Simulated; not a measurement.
# SnAg2Ce, PBE: a self-consistent calculation at fixed positions

Program: an electronic-structure code (development build), plane waves with its own PAW datasets. The cell is a known structure type with other elements put in, then strained and with its atoms displaced. It was generated, and needn't be a real material.

## Input

Lengths are in Å, energies in eV and positions fractional. Keys for the starting density, mixing and convergence are left out.

```yaml
crystal:
  lattice:
    - [-0.002887, 3.510304, 3.517227]
    - [3.514291, 0.005489, 3.50885]
    - [3.520334, 3.507971, -0.000553]
  atoms:
    - { symbol: Sn, position: [0.006169, 0.993519, 0.998773] }
    - { symbol: Ag, position: [0.234517, 0.25334, 0.263329] }
    - { symbol: Ag, position: [0.741677, 0.739542, 0.754977] }
    - { symbol: Ce, position: [0.507423, 0.50103, 0.500865] }
kpoints:
  mp_grid: { grid: [5, 5, 5], shift: [0.0, 0.5, 0.0] }
magnetization:
  spin_polarized: false
scf:
  occupations: { method: fermi_dirac }
  lower_state_search: "off"
hamiltonian:
  pseudopotentials: { kind: paw }
  xc: pbe
basis:
  ecutwfc: 420
```

## Result

- Free energy: -27782.1986 eV per cell, -6945.5497 eV per atom (its zero depends on the PAW datasets)
- Energy extrapolated to zero smearing: -27782.0971 eV per cell
- Valence electrons: 64
- k-points at the start of the run: 63
- Spin: not polarised

Electrons near each atom are the smooth valence density's integral over a sphere (radii in Å: Sn 1.40, Ag 1.40, Ce 1.40). The spheres may overlap, only waves up to 11 Å⁻¹ are summed, and the values aren't ionic charges.

| Atom | Electrons |
|---|---|
| Sn 1 | 12.26 |
| Ag 2 | 18.16 |
| Ag 3 | 18.16 |
| Ce 4 | 9.39 |

Long-wave Fourier components of the smooth valence density, as its integral over the cell times exp(-iG·r), in electrons:

| h k l | d, Å | Re | Im |
|---|---|---|---|
| 1 0 0 | 4.061 | 3.97 | -0.02 |
| 0 0 1 | 4.058 | 2.51 | 0.16 |
| 1 1 1 | 4.057 | 4.72 | 0.56 |
| 0 1 0 | 4.049 | 1.99 | 0.43 |
| 0 1 1 | 3.519 | -12.9 | 1.36 |
| 1 1 0 | 3.513 | -12.8 | -3.01 |
| 1 0 1 | 3.506 | -13.0 | -1.07 |
| 1 0 -1 | 2.489 | 31.2 | 2.40 |
| 1 1 2 | 2.485 | 31.2 | -0.46 |
| 2 1 1 | 2.485 | 31.1 | 1.94 |
| 1 2 1 | 2.483 | 31.1 | 1.47 |
| 1 -1 0 | 2.483 | 31.2 | 0.47 |
| 0 1 -1 | 2.479 | 31.2 | 1.93 |
| 0 1 2 | 2.123 | 5.37 | 0.19 |

This state isn't known to be the ground state.
